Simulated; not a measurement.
# NdH, a composed functional: a self-consistent calculation at fixed positions

Program: an electronic-structure code (development build), plane waves with its own PAW datasets. The cell is a known structure type with other elements put in, then strained and with its atoms displaced. It was generated, and needn't be a real material.

## Input

Lengths are in Å, energies in eV and positions fractional. Keys for the starting density, mixing and convergence are left out.

```yaml
crystal:
  lattice:
    - [-0.000143, 2.685719, 2.685638]
    - [2.685736, 1.8e-05, 2.685476]
    - [2.685899, 2.68572, -0.000144]
  atoms:
    - { symbol: Nd, position: [0.006538, 0.043861, 0.945481] }
    - { symbol: H, position: [0.491127, 0.483582, 0.478016] }
kpoints:
  mp_grid: { grid: [6, 6, 6], shift: [0.0, 0.0, 0.0] }
magnetization:
  spin_polarized: false
scf:
  occupations: { method: gaussian, width: 0.0437 }
  lower_state_search: "off"
hamiltonian:
  pseudopotentials: { kind: paw }
  xc: { exchange: { rpbe: 0.38, pbe: 0.62 }, correlation: pbesol }
basis:
  ecutwfc: 420
```

## Result

- Free energy: -7361.0929 eV per cell, -3680.5464 eV per atom (its zero depends on the PAW datasets)
- Energy extrapolated to zero smearing: -7361.0806 eV per cell
- Valence electrons: 15
- k-points at the start of the run: 112
- Spin: not polarised

Electrons near each atom are the smooth valence density's integral over a sphere (radii in Å: Nd 1.40, H 0.66). The spheres may overlap, only waves up to 11 Å⁻¹ are summed, and the values aren't ionic charges.

| Atom | Electrons |
|---|---|
| Nd 1 | 11.51 |
| H 2 | 0.61 |

Long-wave Fourier components of the smooth valence density, as its integral over the cell times exp(-iG·r), in electrons:

| h k l | d, Å | Re | Im |
|---|---|---|---|
| 0 0 1 | 3.101 | 5.69 | 2.20 |
| 1 0 0 | 3.101 | 6.08 | -0.33 |
| 1 1 1 | 3.101 | 6.11 | -0.05 |
| 0 1 0 | 3.101 | 5.82 | -1.95 |
| 0 1 1 | 2.686 | 6.21 | 0.54 |
| 1 0 1 | 2.686 | 5.98 | 1.78 |
| 1 1 0 | 2.686 | 5.96 | -1.61 |
| 1 0 -1 | 1.899 | 3.03 | -1.10 |
| 1 1 2 | 1.899 | 3.01 | 1.19 |
| 1 -1 0 | 1.899 | 3.17 | 0.64 |
| 2 1 1 | 1.899 | 3.21 | 0.10 |
| 0 1 -1 | 1.899 | 2.72 | -1.66 |
| 1 2 1 | 1.899 | 3.12 | -0.54 |
| 0 1 2 | 1.620 | 1.17 | 0.51 |

This state isn't known to be the ground state.
